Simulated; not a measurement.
# Fe3Si, PBEsol: a self-consistent calculation at fixed positions

Program: an electronic-structure code (development build), plane waves with its own PAW datasets. The cell matches entry 9015110 of the Crystallography Open Database, at 0.983 times its volume per atom.

## Input

Lengths are in Å, energies in eV and positions fractional. Keys for the starting density, mixing and convergence are left out.

```yaml
crystal:
  lattice:
    - [0.0, 2.811029, 2.811029]
    - [2.811029, 0.0, 2.811029]
    - [2.811029, 2.811029, 0.0]
  atoms:
    - { symbol: Fe, position: [0.5, 0.5, 0.5] }
    - { symbol: Fe, position: [0.25, 0.25, 0.25] }
    - { symbol: Fe, position: [0.75, 0.75, 0.75] }
    - { symbol: Si, position: [0.0, 0.0, 0.0] }
kpoints:
  mp_grid: { grid: [6, 6, 6], shift: [0.0, 0.0, 0.0] }
magnetization:
  spin_polarized: false
scf:
  occupations: { method: fermi_dirac }
  lower_state_search: "off"
hamiltonian:
  pseudopotentials: { kind: paw }
  xc: pbesol
basis:
  ecutwfc: 420
```

## Result

- Free energy: -13968.6646 eV per cell, -3492.1661 eV per atom (its zero depends on the PAW datasets)
- Energy extrapolated to zero smearing: -13968.4903 eV per cell
- Valence electrons: 52
- k-points at the start of the run: 16
- Spin: not polarised

Electrons near each atom are the smooth valence density's integral over a sphere (radii in Å: Fe 1.40, Si 1.40). The spheres may overlap, only waves up to 11 Å⁻¹ are summed, and the values aren't ionic charges.

| Atom | Electrons |
|---|---|
| Fe 1 | 16.16 |
| Fe 2 | 16.23 |
| Fe 3 | 16.23 |
| Si 4 | 3.88 |

Long-wave Fourier components of the smooth valence density, as its integral over the cell times exp(-iG·r), in electrons:

| h k l | d, Å | Re | Im |
|---|---|---|---|
| 0 0 1 | 3.246 | -10.6 | 0.00 |
| 0 1 0 | 3.246 | -10.6 | 0.00 |
| 1 0 0 | 3.246 | -10.6 | 0.00 |
| 1 1 1 | 3.246 | -10.6 | 0.00 |
| 0 1 1 | 2.811 | -10.2 | 0.00 |
| 1 0 1 | 2.811 | -10.2 | 0.00 |
| 1 1 0 | 2.811 | -10.2 | 0.00 |
| 1 2 1 | 1.988 | 24.9 | 0.00 |
| 2 1 1 | 1.988 | 24.9 | 0.00 |
| 0 1 -1 | 1.988 | 24.9 | 0.00 |
| 1 0 -1 | 1.988 | 24.9 | 0.00 |
| 1 1 2 | 1.988 | 24.9 | 0.00 |
| 1 -1 0 | 1.988 | 24.9 | 0.00 |
| 0 1 2 | 1.695 | -7.13 | 0.00 |

This state isn't known to be the ground state.
